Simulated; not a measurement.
# SrS, a composed functional: a self-consistent calculation at fixed positions

Program: an electronic-structure code (development build), plane waves with its own PAW datasets. The cell is a known structure type with other elements put in, at an estimated volume, with no exact symmetry. It was generated, and needn't be a real material.

## Input

Lengths are in Å, energies in eV and positions fractional. Keys for the starting density, mixing and convergence are left out.

```yaml
crystal:
  lattice:
    - [-0.0509704, 3.01748102, 3.0891326]
    - [3.05686213, 0.00220921, 3.035953]
    - [3.05830213, 2.96574142, 0.00077021]
  atoms:
    - { symbol: Sr, position: [0.962176, 0.024972, 0.02379] }
    - { symbol: S, position: [0.48526, 0.50454, 0.523132] }
kpoints:
  mp_grid: { grid: [5, 5, 5], shift: [0.0, 0.5, 0.0] }
magnetization:
  spin_polarized: false
scf:
  occupations: { method: fermi_dirac, width: 0.0244 }
  lower_state_search: "off"
hamiltonian:
  pseudopotentials: { kind: paw }
  xc: { exchange: r2scan, correlation: pbe }
basis:
  ecutwfc: 500
```

## Result

- Free energy: -4465.6588 eV per cell, -2232.8294 eV per atom (its zero depends on the PAW datasets)
- Energy extrapolated to zero smearing: -4465.6588 eV per cell
- Valence electrons: 16
- k-points at the start of the run: 63
- Spin: not polarised

Electrons near each atom are the smooth valence density's integral over a sphere (radii in Å: Sr 1.40, S 1.32). The spheres may overlap, only waves up to 11 Å⁻¹ are summed, and the values aren't ionic charges.

| Atom | Electrons |
|---|---|
| Sr 1 | 8.00 |
| S 2 | 5.39 |

Long-wave Fourier components of the smooth valence density, as the integral over the cell of the density times exp(-iG·r), in electrons:

| h k l | d, Å | Re | Im |
|---|---|---|---|
| 1 0 0 | 3.575 | 1.86 | 0.99 |
| 1 1 1 | 3.497 | 2.00 | -0.09 |
| 0 0 1 | 3.494 | 1.98 | -0.31 |
| 0 1 0 | 3.494 | 1.94 | -0.76 |
| 0 1 1 | 3.082 | 7.39 | -1.93 |
| 1 1 0 | 3.062 | 7.56 | 0.56 |
| 1 0 1 | 2.990 | 7.29 | 0.25 |
| 1 0 -1 | 2.191 | 3.73 | 1.34 |
| 1 -1 0 | 2.164 | 3.61 | 1.19 |
| 2 1 1 | 2.158 | 3.76 | 0.47 |
| 1 2 1 | 2.154 | 3.72 | -0.73 |
| 1 1 2 | 2.129 | 3.58 | -0.80 |
| 0 1 -1 | 2.120 | 3.61 | 0.10 |
| 1 -1 -1 | 1.873 | 1.24 | 0.90 |

This state isn't known to be the ground state.
